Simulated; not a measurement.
# Bi2O9PbNb2, a composed functional: a self-consistent calculation at fixed positions

Program: an electronic-structure code (development build), plane waves with its own PAW datasets. The cell is a slab in vacuum. It was generated, and needn't be a real material.

## Input

Lengths are in Å, energies in eV and positions fractional. Keys for the starting density, mixing and convergence are left out.

```yaml
crystal:
  lattice:
    - [3.96981, 0.0, 0.0]
    - [-1.792479, 13.150724, 0.0]
    - [0.0, 0.0, 20.52786375]
  atoms:
    - { symbol: Bi, position: [0.24966, 0.422448, 0.52255802], spin: 0.0 }
    - { symbol: Bi, position: [0.835971, 0.610216, 0.41407134], spin: 0.0 }
    - { symbol: O, position: [0.277133, 0.495223, 0.43782474], spin: 0.0 }
    - { symbol: O, position: [0.51824, 0.011579, 0.46927696], spin: 0.0 }
    - { symbol: Pb, position: [0.010619, 0.024875, 0.57192097], spin: 0.0 }
    - { symbol: O, position: [0.118811, 0.185263, 0.47027664], spin: 0.0 }
    - { symbol: O, position: [0.371636, 0.845296, 0.58592866], spin: 0.0 }
    - { symbol: Nb, position: [0.394747, 0.850308, 0.49585371], spin: 1.0 }
    - { symbol: Nb, position: [0.60412, 0.196618, 0.45851765], spin: 1.0 }
    - { symbol: O, position: [0.329167, 0.680468, 0.51373023], spin: 0.0 }
    - { symbol: O, position: [0.658328, 0.365958, 0.44372946], spin: 0.0 }
    - { symbol: O, position: [0.927127, 0.8359, 0.48959875], spin: 0.0 }
    - { symbol: O, position: [0.627471, 0.212607, 0.54733199], spin: 0.0 }
    - { symbol: O, position: [0.743422, 0.527231, 0.52359424], spin: 0.0 }
kpoints:
  mp_grid: { grid: [5, 2, 1], shift: [0.5, 0.0, 0.0] }
magnetization:
  spin_polarized: true
scf:
  occupations: { method: fermi_dirac, width: 0.0362 }
hamiltonian:
  pseudopotentials: { kind: paw }
  xc: { exchange: pbe, correlation: pbe }
efield:
  axis: 3
  dipole_correction: true
basis:
  ecutwfc: 420
```

## Result

- Free energy: -50903.8421 eV per cell, -3635.9887 eV per atom (its zero depends on the PAW datasets)
- Energy extrapolated to zero smearing: -50903.8418 eV per cell
- Valence electrons: 124
- k-points at the start of the run: 6
- Spin: collinear, with every site's spin moment under 0.01 μB

Electrons near each atom are the smooth valence density's integral over a sphere (radii in Å: Bi 1.40, O 0.95, Pb 1.40, Nb 1.40). The spheres may overlap, only waves up to 11 Å⁻¹ are summed, and the values aren't ionic charges.

| Atom | Electrons |
|---|---|
| Bi 1 | 12.75 |
| Bi 2 | 12.43 |
| O 3 | 5.58 |
| O 4 | 5.50 |
| Pb 5 | 11.66 |
| O 6 | 5.70 |
| O 7 | 5.54 |
| Nb 8 | 11.81 |
| Nb 9 | 11.64 |
| O 10 | 5.34 |
| O 11 | 5.45 |
| O 12 | 5.72 |
| O 13 | 5.60 |
| O 14 | 5.46 |

Long-wave Fourier components of the smooth valence density, as its integral over the cell times exp(-iG·r), in electrons:

| h k l | d, Å | Re | Im |
|---|---|---|---|
| 0 0 1 | 20.528 | -116 | -3.80 |
| 0 1 0 | 13.151 | -1.54 | -1.15 |
| 0 1 1 | 11.073 | 0.93 | 12.9 |
| 0 1 -1 | 11.073 | 1.47 | -9.21 |
| 0 0 2 | 10.264 | 95.4 | 6.59 |
| 0 1 2 | 8.091 | 0.71 | -21.3 |
| 0 1 -2 | 8.091 | -1.43 | 14.5 |
| 0 0 3 | 6.843 | -67.1 | -7.88 |
| 0 2 0 | 6.575 | 7.36 | 0.67 |
| 0 2 1 | 6.262 | -13.4 | 0.48 |
| 0 2 -1 | 6.262 | 1.14 | -4.26 |
| 0 1 3 | 6.070 | -3.08 | 22.6 |
| 0 1 -3 | 6.070 | 1.98 | -13.4 |
| 0 2 2 | 5.537 | 14.7 | 0.59 |

This state isn't known to be the ground state.
